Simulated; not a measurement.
# Rb2Br6Mn2, PBE: a self-consistent calculation at fixed positions

Program: an electronic-structure code (development build), plane waves with its own PAW datasets. The cell is strained, with displaced atoms. It was generated, and needn't be a real material.

## Input

Lengths are in Å, energies in eV and positions fractional. Keys for the starting density, mixing and convergence are left out.

```yaml
crystal:
  lattice:
    - [3.768053, 6.583783, -0.014192]
    - [-3.792911, 6.598134, -0.017513]
    - [0.002912, -0.016051, 6.569742]
  atoms:
    - { symbol: Rb, position: [0.337896, 0.318973, 0.769362] }
    - { symbol: Rb, position: [0.676362, 0.657618, 0.244382] }
    - { symbol: Br, position: [0.176902, 0.155605, 0.23532] }
    - { symbol: Br, position: [0.81468, 0.344169, 0.762454] }
    - { symbol: Br, position: [0.701198, 0.162026, 0.263217] }
    - { symbol: Br, position: [0.85262, 0.816482, 0.767653] }
    - { symbol: Br, position: [0.161699, 0.669948, 0.259482] }
    - { symbol: Br, position: [0.309488, 0.850202, 0.739673] }
    - { symbol: Mn, position: [0.998204, 0.020761, 0.013031] }
    - { symbol: Mn, position: [0.001727, 0.008684, 0.493814] }
kpoints:
  mp_grid: { grid: [3, 3, 3], shift: [0.0, 0.5, 0.5] }
magnetization:
  spin_polarized: false
scf:
  occupations: { method: fermi_dirac }
  lower_state_search: "off"
hamiltonian:
  pseudopotentials: { kind: paw }
  xc: pbe
basis:
  ecutwfc: 420
```

## Result

- Free energy: -31038.3313 eV per cell, -3103.8331 eV per atom (its zero depends on the PAW datasets)
- Energy extrapolated to zero smearing: -31038.1214 eV per cell
- Valence electrons: 90
- k-points at the start of the run: 14
- Spin: not polarised

Electrons near each atom are the smooth valence density's integral over a sphere (radii in Å: Rb 1.40, Br 1.40, Mn 1.40). The spheres may overlap, only waves up to 11 Å⁻¹ are summed, and the values aren't ionic charges.

| Atom | Electrons |
|---|---|
| Rb 1 | 7.42 |
| Rb 2 | 7.42 |
| Br 3 | 6.07 |
| Br 4 | 6.04 |
| Br 5 | 6.11 |
| Br 6 | 6.02 |
| Br 7 | 6.04 |
| Br 8 | 6.06 |
| Mn 9 | 14.06 |
| Mn 10 | 14.05 |

Long-wave Fourier components of the smooth valence density, as its integral over the cell times exp(-iG·r), in electrons:

| h k l | d, Å | Re | Im |
|---|---|---|---|
| 1 1 0 | 6.591 | 26.8 | -3.02 |
| 0 0 1 | 6.570 | 1.55 | -1.65 |
| 0 1 0 | 6.569 | 26.2 | -2.45 |
| 1 0 0 | 6.548 | 27.9 | 0.30 |
| 1 1 -1 | 4.664 | 1.44 | 1.33 |
| 0 1 -1 | 4.653 | -2.89 | -0.35 |
| 1 1 1 | 4.642 | -4.42 | -2.86 |
| 1 0 -1 | 4.642 | -2.77 | 2.57 |
| 0 1 1 | 4.638 | 1.78 | -3.29 |
| 1 0 1 | 4.634 | 3.27 | -1.80 |
| 1 2 0 | 3.805 | 25.1 | -4.69 |
| 2 1 0 | 3.793 | 26.0 | 0.11 |
| 1 -1 0 | 3.780 | 25.6 | -1.49 |
| 1 2 -1 | 3.299 | 0.21 | 0.06 |

This state isn't known to be the ground state.
